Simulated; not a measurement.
# Ta4O10, r2SCAN: a self-consistent calculation at fixed positions

Program: an electronic-structure code (development build), plane waves with its own PAW datasets. The cell is strained, with displaced atoms. It was generated, and needn't be a real material.

## Input

Lengths are in Å, energies in eV and positions fractional. Keys for the starting density, mixing and convergence are left out.

```yaml
crystal:
  lattice:
    - [6.63707728, 2.48049786, -0.10437011]
    - [6.55638892, -2.26795383, -0.06024167]
    - [1.47440403, 0.07134722, -5.17455311]
  atoms:
    - { symbol: Ta, position: [0.38114832, 0.89219651, 0.74198784] }
    - { symbol: Ta, position: [0.11099456, 0.60992156, 0.75877224] }
    - { symbol: Ta, position: [0.61512023, 0.10544008, 0.26293862] }
    - { symbol: Ta, position: [0.89705985, 0.38140679, 0.23504246] }
    - { symbol: O, position: [0.10064431, 0.90351392, 0.74434654] }
    - { symbol: O, position: [0.89763927, 0.10528498, 0.24459192] }
    - { symbol: O, position: [0.44261263, 0.33911173, 0.01165239] }
    - { symbol: O, position: [0.66083649, 0.56147505, 0.48898493] }
    - { symbol: O, position: [0.56537958, 0.65197235, 0.99063739] }
    - { symbol: O, position: [0.34163765, 0.43732607, 0.50799206] }
    - { symbol: O, position: [0.7303095, 0.8624499, 0.64479189] }
    - { symbol: O, position: [0.13586238, 0.26704233, 0.85081041] }
    - { symbol: O, position: [0.26511755, 0.13268443, 0.35922173] }
    - { symbol: O, position: [0.87212242, 0.72671113, 0.14939824] }
kpoints:
  mp_grid: { grid: [4, 4, 4], shift: [0.0, 0.0, 0.5] }
magnetization:
  spin_polarized: false
scf:
  occupations: { method: gaussian, width: 0.1541 }
  lower_state_search: "off"
hamiltonian:
  pseudopotentials: { kind: paw }
  xc: r2scan
basis:
  ecutwfc: 500
```

## Result

- Free energy: -45475.5158 eV per cell, -3248.2511 eV per atom (its zero depends on the PAW datasets)
- Energy extrapolated to zero smearing: -45475.5158 eV per cell
- Valence electrons: 112
- k-points at the start of the run: 32
- Spin: not polarised

Electrons near each atom are the smooth valence density's integral over a sphere (radii in Å: Ta 1.40, O 0.95). The spheres may overlap, only waves up to 11 Å⁻¹ are summed, and the values aren't ionic charges.

| Atom | Electrons |
|---|---|
| Ta 1 | 12.70 |
| Ta 2 | 12.63 |
| Ta 3 | 12.67 |
| Ta 4 | 12.69 |
| O 5 | 5.82 |
| O 6 | 5.83 |
| O 7 | 6.05 |
| O 8 | 6.09 |
| O 9 | 6.04 |
| O 10 | 6.15 |
| O 11 | 5.83 |
| O 12 | 5.92 |
| O 13 | 5.85 |
| O 14 | 5.90 |

Long-wave Fourier components of the smooth valence density, as its integral over the cell times exp(-iG·r), in electrons:

| h k l | d, Å | Re | Im |
|---|---|---|---|
| 1 1 0 | 6.320 | -10.2 | -0.60 |
| 0 0 1 | 5.155 | -0.20 | -0.07 |
| 1 1 1 | 4.707 | 0.86 | -0.32 |
| 1 0 0 | 4.483 | -0.20 | -0.33 |
| 0 1 0 | 4.405 | -0.82 | -0.60 |
| 1 0 1 | 3.600 | 26.4 | 0.17 |
| 1 1 -1 | 3.531 | 0.17 | -0.27 |
| 0 1 1 | 3.494 | -25.7 | -0.33 |
| 0 1 -1 | 3.220 | 19.0 | -0.45 |
| 1 0 -1 | 3.200 | -19.7 | 0.62 |
| 2 1 0 | 3.193 | 1.42 | -0.54 |
| 2 2 0 | 3.160 | -27.1 | -0.81 |
| 2 2 1 | 3.120 | 0.17 | 0.33 |
| 1 2 0 | 3.110 | 2.13 | -0.65 |

This state isn't known to be the ground state.
